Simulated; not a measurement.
# O8S8, r2SCAN: a self-consistent calculation at fixed positions

Program: an electronic-structure code (development build), plane waves with its own PAW datasets. The cell is a known structure type with other elements put in, at an estimated volume. It was generated, and needn't be a real material.

## Input

Lengths are in Å, energies in eV and positions fractional. Keys for the starting density, mixing and convergence are left out.

```yaml
crystal:
  lattice:
    - [4.428204, 4.15158, 0.0]
    - [4.428204, -4.15158, 0.0]
    - [1.708574, 0.0, -7.719644]
  atoms:
    - { symbol: O, position: [0.793, 0.2046, 0.9449] }
    - { symbol: O, position: [0.7954, 0.207, 0.5551] }
    - { symbol: O, position: [0.207, 0.7954, 0.0551] }
    - { symbol: O, position: [0.2046, 0.793, 0.4449] }
    - { symbol: O, position: [0.4389, 0.2413, 0.8739] }
    - { symbol: O, position: [0.7587, 0.5611, 0.6261] }
    - { symbol: O, position: [0.5611, 0.7587, 0.1261] }
    - { symbol: O, position: [0.2413, 0.4389, 0.3739] }
    - { symbol: S, position: [0.9469, 0.0531, 0.75] }
    - { symbol: S, position: [0.0531, 0.9469, 0.25] }
    - { symbol: S, position: [0.4478, 0.5522, 0.75] }
    - { symbol: S, position: [0.5522, 0.4478, 0.25] }
    - { symbol: S, position: [0.4937, 0.1033, 0.6594] }
    - { symbol: S, position: [0.8967, 0.5063, 0.8406] }
    - { symbol: S, position: [0.5063, 0.8967, 0.3406] }
    - { symbol: S, position: [0.1033, 0.4937, 0.1594] }
kpoints:
  mp_grid: { grid: [3, 3, 3], shift: [0.5, 0.5, 0.5] }
magnetization:
  spin_polarized: false
scf:
  occupations: { method: fermi_dirac }
  lower_state_search: "off"
hamiltonian:
  pseudopotentials: { kind: paw }
  xc: r2scan
basis:
  ecutwfc: 500
```

## Result

- Free energy: -11762.8760 eV per cell, -735.1798 eV per atom (its zero depends on the PAW datasets)
- Energy extrapolated to zero smearing: -11762.8125 eV per cell
- Valence electrons: 96
- k-points at the start of the run: 10
- Spin: not polarised

Electrons near each atom are the smooth valence density's integral over a sphere (radii in Å: O 0.95, S 1.32). The spheres may overlap, only waves up to 11 Å⁻¹ are summed, and the values aren't ionic charges.

| Atom | Electrons |
|---|---|
| O 1 | 5.39 |
| O 2 | 5.39 |
| O 3 | 5.39 |
| O 4 | 5.39 |
| O 5 | 5.38 |
| O 6 | 5.38 |
| O 7 | 5.38 |
| O 8 | 5.38 |
| S 9 | 4.97 |
| S 10 | 4.97 |
| S 11 | 4.98 |
| S 12 | 4.98 |
| S 13 | 5.01 |
| S 14 | 5.01 |
| S 15 | 5.01 |
| S 16 | 5.01 |

Long-wave Fourier components of the smooth valence density, as its integral over the cell times exp(-iG·r), in electrons:

| h k l | d, Å | Re | Im |
|---|---|---|---|
| 0 1 0 | 5.989 | -5.61 | 0.00 |
| 1 0 0 | 5.989 | -5.61 | 0.00 |
| 0 1 1 | 5.117 | 15.1 | 0.00 |
| 1 0 1 | 5.117 | -15.1 | 0.00 |
| 0 1 -1 | 4.422 | -15.1 | 0.00 |
| 1 0 -1 | 4.422 | 15.1 | 0.00 |
| 1 1 0 | 4.324 | 14.1 | 0.00 |
| 1 -1 0 | 4.152 | -9.96 | 0.00 |
| 0 0 2 | 3.860 | -4.20 | 0.00 |
| 1 -1 1 | 3.656 | 8.08 | 0.00 |
| 1 -1 -1 | 3.656 | -8.08 | 0.00 |
| 0 1 2 | 3.491 | 13.5 | 0.00 |
| 1 0 2 | 3.491 | 13.5 | 0.00 |
| 1 1 2 | 3.249 | -3.46 | 0.00 |

This state isn't known to be the ground state.
